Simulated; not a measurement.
# Zr4Ru8, PBE: a self-consistent calculation at fixed positions

Program: an electronic-structure code (development build), plane waves with its own PAW datasets. The cell matches entry 1539261 of the Crystallography Open Database, at 1.034 times its volume per atom.

## Input

Lengths are in Å, energies in eV and positions fractional. Keys for the starting density, mixing and convergence are left out.

```yaml
crystal:
  lattice:
    - [5.198848, 0.0, 0.0]
    - [-2.599424, 4.502337, 0.0]
    - [0.0, 0.0, 8.604745]
  atoms:
    - { symbol: Zr, position: [0.3333, 0.6667, 0.058] }
    - { symbol: Zr, position: [0.6666, 0.3333, 0.558] }
    - { symbol: Zr, position: [0.3333, 0.6667, 0.442] }
    - { symbol: Zr, position: [0.6667, 0.3334, 0.942] }
    - { symbol: Ru, position: [0.833, 0.666, 0.25] }
    - { symbol: Ru, position: [0.167, 0.833, 0.75] }
    - { symbol: Ru, position: [0.334, 0.167, 0.25] }
    - { symbol: Ru, position: [0.167, 0.334, 0.75] }
    - { symbol: Ru, position: [0.833, 0.167, 0.25] }
    - { symbol: Ru, position: [0.666, 0.833, 0.75] }
    - { symbol: Ru, position: [0.0, 0.0, 0.0] }
    - { symbol: Ru, position: [0.0, 0.0, 0.5] }
kpoints:
  mp_grid: { grid: [4, 4, 2], shift: [0.0, 0.0, 0.0] }
magnetization:
  spin_polarized: false
scf:
  occupations: { method: fermi_dirac }
  lower_state_search: "off"
hamiltonian:
  pseudopotentials: { kind: paw }
  xc: pbe
basis:
  ecutwfc: 420
```

## Result

- Free energy: -63769.2923 eV per cell, -5314.1077 eV per atom (its zero depends on the PAW datasets)
- Energy extrapolated to zero smearing: -63769.0606 eV per cell
- Valence electrons: 176
- k-points at the start of the run: 14
- Spin: not polarised

Electrons near each atom are the smooth valence density's integral over a sphere (radii in Å: Zr 1.40, Ru 1.40). The spheres may overlap, only waves up to 11 Å⁻¹ are summed, and the values aren't ionic charges.

| Atom | Electrons |
|---|---|
| Zr 1 | 9.99 |
| Zr 2 | 9.99 |
| Zr 3 | 9.99 |
| Zr 4 | 9.99 |
| Ru 5 | 15.35 |
| Ru 6 | 15.35 |
| Ru 7 | 15.35 |
| Ru 8 | 15.35 |
| Ru 9 | 15.35 |
| Ru 10 | 15.35 |
| Ru 11 | 15.34 |
| Ru 12 | 15.34 |

Long-wave Fourier components of the smooth valence density, as its integral over the cell times exp(-iG·r), in electrons:

| h k l | d, Å | Re | Im |
|---|---|---|---|
| 1 0 0 | 4.502 | 20.8 | 0.00 |
| 0 1 0 | 4.502 | 20.8 | 0.00 |
| 1 -1 0 | 4.502 | 20.7 | -0.01 |
| 0 0 2 | 4.302 | -24.9 | 0.00 |
| 1 0 1 | 3.989 | 11.1 | 0.00 |
| 1 0 -1 | 3.989 | -11.1 | 0.00 |
| 0 1 1 | 3.989 | -11.1 | 0.00 |
| 0 1 -1 | 3.989 | 11.1 | 0.00 |
| 1 -1 1 | 3.989 | -11.1 | 0.00 |
| 1 -1 -1 | 3.989 | 11.1 | 0.00 |
| 0 1 2 | 3.111 | 1.03 | 0.00 |
| 0 1 -2 | 3.111 | 1.03 | 0.00 |
| 1 0 2 | 3.111 | 1.03 | 0.00 |
| 1 0 -2 | 3.111 | 1.03 | 0.00 |

This state isn't known to be the ground state.
